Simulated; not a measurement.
# O2HgCs2, r2SCAN: a self-consistent calculation at fixed positions

Program: an electronic-structure code (development build), plane waves with its own PAW datasets. The cell is strained, with displaced atoms. It was generated, and needn't be a real material.

## Input

Lengths are in Å, energies in eV and positions fractional. Keys for the starting density, mixing and convergence are left out.

```yaml
crystal:
  lattice:
    - [-0.01896, 4.299652, -0.028632]
    - [4.223625, -0.01896, 0.001661]
    - [2.099563, 2.188099, -6.988721]
  atoms:
    - { symbol: O, position: [0.124307, 0.134702, 0.722494] }
    - { symbol: O, position: [0.863873, 0.851371, 0.282012] }
    - { symbol: Hg, position: [0.969309, 0.01402, 0.012233] }
    - { symbol: Cs, position: [0.349158, 0.331096, 0.304699] }
    - { symbol: Cs, position: [0.641093, 0.650115, 0.703734] }
kpoints:
  mp_grid: { grid: [5, 5, 3], shift: [0.0, 0.5, 0.0] }
magnetization:
  spin_polarized: false
scf:
  occupations: { method: fermi_dirac }
  lower_state_search: "off"
hamiltonian:
  pseudopotentials: { kind: paw }
  xc: r2scan
basis:
  ecutwfc: 500
```

## Result

- Free energy: -26337.0056 eV per cell, -5267.4011 eV per atom (its zero depends on the PAW datasets)
- Energy extrapolated to zero smearing: -26337.0056 eV per cell
- Valence electrons: 50
- k-points at the start of the run: 38
- Spin: not polarised

Electrons near each atom are the smooth valence density's integral over a sphere (radii in Å: O 0.95, Hg 1.40, Cs 1.40). The spheres may overlap, only waves up to 11 Å⁻¹ are summed, and the values aren't ionic charges.

| Atom | Electrons |
|---|---|
| O 1 | 5.59 |
| O 2 | 5.67 |
| Hg 3 | 18.97 |
| Cs 4 | 6.72 |
| Cs 5 | 6.72 |

Long-wave Fourier components of the smooth valence density, as the integral over the cell of the density times exp(-iG·r), in electrons:

| h k l | d, Å | Re | Im |
|---|---|---|---|
| 0 0 1 | 6.975 | 11.3 | -1.19 |
| 1 0 1 | 4.124 | 16.0 | 1.91 |
| 1 0 0 | 4.093 | 16.4 | 3.01 |
| 0 1 0 | 4.043 | 16.6 | -1.36 |
| 0 1 1 | 4.042 | 15.8 | -2.48 |
| 0 0 2 | 3.487 | -2.09 | -1.52 |
| 1 0 2 | 3.178 | 10.9 | 0.32 |
| 1 0 -1 | 3.136 | 10.6 | 3.38 |
| 0 1 -1 | 3.127 | 10.9 | -0.12 |
| 0 1 2 | 3.125 | 10.4 | -3.17 |
| 1 -1 0 | 3.026 | 27.2 | 3.27 |
| 1 1 1 | 3.000 | 27.5 | 1.33 |
| 1 -1 1 | 2.787 | 7.24 | 2.51 |
| 1 -1 -1 | 2.766 | 8.73 | 4.06 |

This state isn't known to be the ground state.
